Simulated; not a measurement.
# La2Co4, PBE: a self-consistent calculation at fixed positions

Program: an electronic-structure code (development build), plane waves with its own PAW datasets. The cell is a known structure type with other elements put in, at an estimated volume. It was generated, and needn't be a real material.

## Input

Lengths are in Å, energies in eV and positions fractional. Keys for the starting density, mixing and convergence are left out.

```yaml
crystal:
  lattice:
    - [0.0, 3.748631, 3.748631]
    - [3.748631, 0.0, 3.748631]
    - [3.748631, 3.748631, 0.0]
  atoms:
    - { symbol: La, position: [0.0, 0.0, 0.0] }
    - { symbol: La, position: [0.25, 0.25, 0.25] }
    - { symbol: Co, position: [0.625, 0.625, 0.625] }
    - { symbol: Co, position: [0.125, 0.625, 0.625] }
    - { symbol: Co, position: [0.625, 0.625, 0.125] }
    - { symbol: Co, position: [0.625, 0.125, 0.625] }
kpoints:
  mp_grid: { grid: [4, 4, 4], shift: [0.0, 0.0, 0.0] }
magnetization:
  spin_polarized: false
scf:
  occupations: { method: fermi_dirac }
  lower_state_search: "off"
hamiltonian:
  pseudopotentials: { kind: paw }
  xc: pbe
basis:
  ecutwfc: 420
```

## Result

- Free energy: -33004.8007 eV per cell, -5500.8001 eV per atom (its zero depends on the PAW datasets)
- Energy extrapolated to zero smearing: -33004.6428 eV per cell
- Valence electrons: 90
- k-points at the start of the run: 8
- Spin: not polarised

Electrons near each atom are the smooth valence density's integral over a sphere (radii in Å: La 1.40, Co 1.39). The spheres may overlap, only waves up to 11 Å⁻¹ are summed, and the values aren't ionic charges.

| Atom | Electrons |
|---|---|
| La 1 | 8.54 |
| La 2 | 8.54 |
| Co 3 | 16.61 |
| Co 4 | 16.61 |
| Co 5 | 16.61 |
| Co 6 | 16.61 |

Long-wave Fourier components of the smooth valence density, as its integral over the cell times exp(-iG·r), in electrons:

| h k l | d, Å | Re | Im |
|---|---|---|---|
| 0 0 1 | 4.329 | -14.1 | 14.1 |
| 0 1 0 | 4.329 | -14.1 | 14.1 |
| 1 0 0 | 4.329 | -14.1 | 14.1 |
| 1 1 1 | 4.329 | -14.1 | -14.1 |
| 0 1 -1 | 2.651 | 6.22 | 0.00 |
| 1 0 -1 | 2.651 | 6.22 | 0.00 |
| 1 1 2 | 2.651 | 6.22 | 0.00 |
| 1 2 1 | 2.651 | 6.22 | 0.00 |
| 1 -1 0 | 2.651 | 6.22 | 0.00 |
| 2 1 1 | 2.651 | 6.22 | 0.00 |
| 0 1 2 | 2.260 | 17.1 | 17.1 |
| 0 2 1 | 2.260 | 17.1 | 17.1 |
| 1 0 2 | 2.260 | 17.1 | 17.1 |
| 1 1 -1 | 2.260 | 17.1 | -17.1 |

This state isn't known to be the ground state.
